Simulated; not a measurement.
# Ba8F15, PBE: a self-consistent calculation at fixed positions

Program: an electronic-structure code (development build), plane waves with its own PAW datasets. The cell is a crystal's, with a point defect. It was generated, and needn't be a real material.

## Input

Lengths are in Å, energies in eV and positions fractional. Keys for the starting density, mixing and convergence are left out.

```yaml
crystal:
  lattice:
    - [0.0, 6.16337786, 6.16337786]
    - [6.16337786, 0.0, 6.16337786]
    - [6.16337786, 6.16337786, 0.0]
  atoms:
    - { symbol: Ba, position: [0.0, 0.0, 0.0], spin: 0.25 }
    - { symbol: Ba, position: [0.0, 0.0, 0.5], spin: 0.25 }
    - { symbol: Ba, position: [0.0, 0.5, 0.0], spin: 0.25 }
    - { symbol: Ba, position: [0.0, 0.5, 0.5] }
    - { symbol: Ba, position: [0.5, 0.0, 0.0], spin: 0.25 }
    - { symbol: Ba, position: [0.5, 0.0, 0.5] }
    - { symbol: Ba, position: [0.5, 0.5, 0.0] }
    - { symbol: Ba, position: [0.5, 0.5, 0.5] }
    - { symbol: F, position: [0.125, 0.125, 0.125] }
    - { symbol: F, position: [0.125, 0.125, 0.625] }
    - { symbol: F, position: [0.125, 0.625, 0.125] }
    - { symbol: F, position: [0.125, 0.625, 0.625] }
    - { symbol: F, position: [0.625, 0.125, 0.125] }
    - { symbol: F, position: [0.625, 0.125, 0.625] }
    - { symbol: F, position: [0.625, 0.625, 0.125] }
    - { symbol: F, position: [0.625, 0.625, 0.625] }
    - { symbol: F, position: [0.375, 0.375, 0.375] }
    - { symbol: F, position: [0.375, 0.375, 0.875] }
    - { symbol: F, position: [0.375, 0.875, 0.375] }
    - { symbol: F, position: [0.375, 0.875, 0.875] }
    - { symbol: F, position: [0.875, 0.375, 0.375] }
    - { symbol: F, position: [0.875, 0.375, 0.875] }
    - { symbol: F, position: [0.875, 0.875, 0.375] }
kpoints:
  mp_grid: { grid: [3, 3, 3], shift: [0.0, 0.0, 0.0] }
magnetization:
  spin_polarized: true
scf:
  occupations: { method: fermi_dirac, width: 0.0363 }
hamiltonian:
  pseudopotentials: { kind: paw }
  xc: pbe
basis:
  ecutwfc: 420
```

## Result

- Free energy: -59767.1197 eV per cell, -2598.5704 eV per atom (its zero depends on the PAW datasets)
- Energy extrapolated to zero smearing: -59767.1196 eV per cell
- Valence electrons: 185
- k-points at the start of the run: 4
- Spin: collinear
- Total spin moment of the cell: about 1.0 μB

Electrons near each atom are the smooth valence density's integral over a sphere (radii in Å: Ba 1.40, F 0.96). The spheres may overlap, only waves up to 11 Å⁻¹ are summed, and the values aren't ionic charges. The spin moments are the program's own, from other spheres that don't overlap.

| Atom | Electrons | Spin moment, μB |
|---|---|---|
| Ba 1 | 7.37 | 0.03 |
| Ba 2 | 7.37 | 0.03 |
| Ba 3 | 7.37 | 0.03 |
| Ba 4 | 7.38 | 0.00 |
| Ba 5 | 7.37 | 0.03 |
| Ba 6 | 7.38 | 0.00 |
| Ba 7 | 7.38 | 0.00 |
| Ba 8 | 7.38 | 0.00 |
| F 9 | 6.70 | 0.02 |
| F 10 | 6.70 | 0.01 |
| F 11 | 6.70 | 0.01 |
| F 12 | 6.70 | 0.01 |
| F 13 | 6.70 | 0.01 |
| F 14 | 6.70 | 0.01 |
| F 15 | 6.70 | 0.01 |
| F 16 | 6.71 | 0.00 |
| F 17 | 6.71 | 0.00 |
| F 18 | 6.71 | 0.00 |
| F 19 | 6.71 | 0.00 |
| F 20 | 6.71 | 0.00 |
| F 21 | 6.71 | 0.00 |
| F 22 | 6.71 | 0.00 |
| F 23 | 6.71 | 0.00 |

Long-wave Fourier components of the smooth valence density, as its integral over the cell times exp(-iG·r), in electrons:

| h k l | d, Å | Re | Im |
|---|---|---|---|
| 0 0 1 | 7.117 | -4.75 | -4.73 |
| 0 1 0 | 7.117 | -4.75 | -4.73 |
| 1 0 0 | 7.117 | -4.75 | -4.73 |
| 1 1 1 | 7.117 | 4.75 | -4.73 |
| 0 1 1 | 6.163 | 0.00 | -6.62 |
| 1 0 1 | 6.163 | 0.00 | -6.62 |
| 1 1 0 | 6.163 | 0.00 | -6.62 |
| 0 1 -1 | 4.358 | -6.22 | 0.00 |
| 1 0 -1 | 4.358 | -6.22 | 0.00 |
| 1 1 2 | 4.358 | 6.22 | 0.00 |
| 1 -1 0 | 4.358 | -6.22 | 0.00 |
| 1 2 1 | 4.358 | 6.22 | 0.00 |
| 2 1 1 | 4.358 | 6.22 | 0.00 |
| 0 1 2 | 3.717 | 4.20 | -4.23 |

This state isn't known to be the ground state.
